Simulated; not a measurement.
# LaBAl2Ru2, r2SCAN with spin-orbit coupling: a self-consistent calculation at fixed positions

Program: an electronic-structure code (development build), plane waves with its own PAW datasets. The cell is strained, with displaced atoms. It was generated, and needn't be a real material.

## Input

Lengths are in Å, energies in eV and positions fractional. Keys for the starting density, mixing and convergence are left out.

```yaml
crystal:
  lattice:
    - [4.112773, -0.000165, 0.003495]
    - [-0.000165, 4.118066, -0.002468]
    - [0.004699, -0.003318, 5.528346]
  atoms:
    - { symbol: La, position: [0.005367, 0.983235, 0.505548] }
    - { symbol: B, position: [0.992707, 0.012611, 0.003866] }
    - { symbol: Al, position: [0.50962, 0.481448, 0.250316] }
    - { symbol: Al, position: [0.50365, 0.493616, 0.749177] }
    - { symbol: Ru, position: [0.005921, 0.498176, 0.994109] }
    - { symbol: Ru, position: [0.497035, 0.01783, 0.999987] }
kpoints:
  mp_grid: { grid: [5, 5, 3], shift: [0.5, 0.0, 0.0] }
magnetization:
  noncollinear: true
  spin_orbit: true
scf:
  occupations: { method: fermi_dirac }
hamiltonian:
  pseudopotentials: { kind: paw_fr }
  xc: r2scan
basis:
  ecutwfc: 500
```

## Result

- Free energy: -19259.8944 eV per cell, -3209.9824 eV per atom (its zero depends on the PAW datasets)
- Energy extrapolated to zero smearing: -19259.8638 eV per cell
- Valence electrons: 52
- k-points at the start of the run: 38
- Spin: spinor wavefunctions, with every site's spin moment under 0.01 μB

Electrons near each atom are the smooth valence density's integral over a sphere (radii in Å: La 1.40, B 1.15, Al 1.40, Ru 1.40). The spheres may overlap, only waves up to 11 Å⁻¹ are summed, and the values aren't ionic charges.

| Atom | Electrons |
|---|---|
| La 1 | 8.27 |
| B 2 | 3.32 |
| Al 3 | 2.61 |
| Al 4 | 2.65 |
| Ru 5 | 15.71 |
| Ru 6 | 15.73 |

Long-wave Fourier components of the smooth valence density, as its integral over the cell times exp(-iG·r), in electrons:

| h k l | d, Å | Re | Im |
|---|---|---|---|
| 0 0 1 | 5.528 | 21.9 | 0.73 |
| 0 1 0 | 4.118 | 5.44 | -1.23 |
| 1 0 0 | 4.113 | 5.54 | -0.69 |
| 0 1 -1 | 3.304 | -3.04 | -1.67 |
| 1 0 1 | 3.303 | -3.05 | 0.16 |
| 0 1 1 | 3.301 | -3.19 | -2.23 |
| 1 0 -1 | 3.297 | -3.15 | -0.88 |
| 1 -1 0 | 2.910 | -12.8 | -1.26 |
| 1 1 0 | 2.910 | -12.8 | 1.40 |
| 0 0 2 | 2.764 | 21.5 | 0.36 |
| 1 -1 1 | 2.577 | -18.3 | -0.37 |
| 1 1 1 | 2.575 | -18.4 | 0.53 |
| 1 1 -1 | 2.575 | -18.3 | 0.98 |
| 1 -1 -1 | 2.573 | -18.2 | 0.08 |

This state isn't known to be the ground state.
